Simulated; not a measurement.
# LuN, PBE: a self-consistent calculation at fixed positions

Program: an electronic-structure code (development build), plane waves with its own PAW datasets. The cell is strained, with displaced atoms. It was generated, and needn't be a real material.

## Input

Lengths are in Å, energies in eV and positions fractional. Keys for the starting density, mixing and convergence are left out.

```yaml
crystal:
  lattice:
    - [0.029345, 2.438108, 2.446488]
    - [2.458026, 0.044644, 2.431189]
    - [2.437687, 2.402469, 0.064984]
  atoms:
    - { symbol: Lu, position: [0.998538, 0.027025, 0.974141] }
    - { symbol: "N", position: [0.513665, 0.560433, 0.444818] }
kpoints:
  mp_grid: { grid: [6, 6, 7], shift: [0.5, 0.5, 0.0] }
magnetization:
  spin_polarized: false
scf:
  occupations: { method: cold, width: 0.1155 }
  lower_state_search: "off"
hamiltonian:
  pseudopotentials: { kind: paw }
  xc: pbe
basis:
  ecutwfc: 420
```

## Result

- Free energy: -15119.8913 eV per cell, -7559.9456 eV per atom (its zero depends on the PAW datasets)
- Energy extrapolated to zero smearing: -15119.8913 eV per cell
- Valence electrons: 30
- k-points at the start of the run: 126
- Spin: not polarised

Electrons near each atom are the smooth valence density's integral over a sphere (radii in Å: Lu 1.40, N 1.02). The spheres may overlap, only waves up to 11 Å⁻¹ are summed, and the values aren't ionic charges.

| Atom | Electrons |
|---|---|
| Lu 1 | 23.05 |
| N 2 | 4.85 |

Long-wave Fourier components of the smooth valence density, as its integral over the cell times exp(-iG·r), in electrons:

| h k l | d, Å | Re | Im |
|---|---|---|---|
| 1 1 1 | 2.839 | 13.3 | 0.43 |
| 1 0 0 | 2.794 | 13.2 | 0.44 |
| 0 1 0 | 2.769 | 13.1 | -1.56 |
| 0 0 1 | 2.739 | 13.0 | 1.53 |
| 0 1 1 | 2.433 | 17.8 | -0.21 |
| 1 1 0 | 2.405 | 17.1 | -3.65 |
| 1 0 1 | 2.397 | 17.3 | 3.25 |
| 1 2 1 | 1.728 | 11.7 | -2.48 |
| 2 1 1 | 1.727 | 12.0 | -0.19 |
| 1 1 2 | 1.710 | 11.7 | 2.03 |
| 1 -1 0 | 1.705 | 11.6 | 2.26 |
| 1 0 -1 | 1.693 | 11.4 | -2.16 |
| 0 1 -1 | 1.670 | 10.5 | -4.18 |
| 1 2 2 | 1.478 | 7.44 | 0.09 |

This state isn't known to be the ground state.
